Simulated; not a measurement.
# O6Se2Ag6N2, PBEsol: a self-consistent calculation at fixed positions

Program: an electronic-structure code (development build), plane waves with its own PAW datasets. The cell is a crystal's, with a point defect. It was generated, and needn't be a real material.

## Input

Lengths are in Å, energies in eV and positions fractional. Keys for the starting density, mixing and convergence are left out.

```yaml
crystal:
  lattice:
    - [4.474189, 2.384038, 3.784883]
    - [-4.16158, 2.257934, 3.517224]
    - [0.047095, -4.986771, 3.873247]
  atoms:
    - { symbol: O, position: [0.185883, 0.132419, 0.846461] }
    - { symbol: O, position: [0.856233, 0.200922, 0.112494] }
    - { symbol: O, position: [0.18295, 0.85844, 0.214995] }
    - { symbol: O, position: [0.357968, 0.611219, 0.681961] }
    - { symbol: O, position: [0.641323, 0.689077, 0.363572] }
    - { symbol: Se, position: [0.702426, 0.357191, 0.637726] }
    - { symbol: O, position: [0.99852, 0.046476, 0.975553] }
    - { symbol: Se, position: [0.49502, 0.506743, 0.496143] }
    - { symbol: Ag, position: [0.958896, 0.825301, 0.521664] }
    - { symbol: Ag, position: [0.539297, 0.986308, 0.809463] }
    - { symbol: Ag, position: [0.847582, 0.549798, 0.006675] }
    - { symbol: Ag, position: [0.001301, 0.320498, 0.473935] }
    - { symbol: Ag, position: [0.349157, 0.499933, 0.016318] }
    - { symbol: Ag, position: [0.510546, 0.001118, 0.340004] }
    - { symbol: "N", position: [0.828795, 0.854094, 0.892033] }
    - { symbol: "N", position: [0.38351, 0.374056, 0.334453] }
kpoints:
  mp_grid: { grid: [3, 3, 3], shift: [0.5, 0.0, 0.0] }
magnetization:
  spin_polarized: false
scf:
  occupations: { method: gaussian, width: 0.2181 }
  lower_state_search: "off"
hamiltonian:
  pseudopotentials: { kind: paw }
  xc: pbesol
total_charge: -1
basis:
  ecutwfc: 420
```

## Result

- Free energy: -60063.1186 eV per cell, -3753.9449 eV per atom (its zero depends on the PAW datasets)
- Energy extrapolated to zero smearing: -60063.0428 eV per cell
- Valence electrons: 193
- k-points at the start of the run: 14
- Spin: not polarised

Electrons near each atom are the smooth valence density's integral over a sphere (radii in Å: O 0.95, Se 1.40, Ag 1.40, N 1.02). The spheres may overlap, only waves up to 11 Å⁻¹ are summed, and the values aren't ionic charges.

| Atom | Electrons |
|---|---|
| O 1 | 5.55 |
| O 2 | 5.52 |
| O 3 | 5.36 |
| O 4 | 5.93 |
| O 5 | 5.95 |
| Se 6 | 16.52 |
| O 7 | 5.58 |
| Se 8 | 19.58 |
| Ag 9 | 17.94 |
| Ag 10 | 18.11 |
| Ag 11 | 18.31 |
| Ag 12 | 18.28 |
| Ag 13 | 18.03 |
| Ag 14 | 18.09 |
| N 15 | 4.75 |
| N 16 | 5.32 |

Long-wave Fourier components of the smooth valence density, as its integral over the cell times exp(-iG·r), in electrons:

| h k l | d, Å | Re | Im |
|---|---|---|---|
| 1 0 0 | 6.309 | -13.4 | 18.0 |
| 0 0 1 | 6.286 | -16.9 | 5.14 |
| 0 1 0 | 5.888 | -14.2 | -1.64 |
| 1 0 1 | 4.629 | -6.30 | -9.87 |
| 0 1 1 | 4.428 | 2.58 | 5.50 |
| 1 -1 0 | 4.310 | 1.18 | 2.71 |
| 1 1 0 | 4.300 | 1.35 | -1.58 |
| 1 0 -1 | 4.296 | 13.1 | -6.08 |
| 0 1 -1 | 4.178 | -2.66 | 3.67 |
| 1 1 1 | 3.714 | -13.3 | 7.59 |
| 1 -1 1 | 3.568 | 1.89 | 2.02 |
| 1 -1 -1 | 3.541 | -5.32 | 3.39 |
| 1 1 -1 | 3.404 | -7.97 | -1.66 |
| 2 0 0 | 3.155 | 35.5 | 21.3 |

This state isn't known to be the ground state.
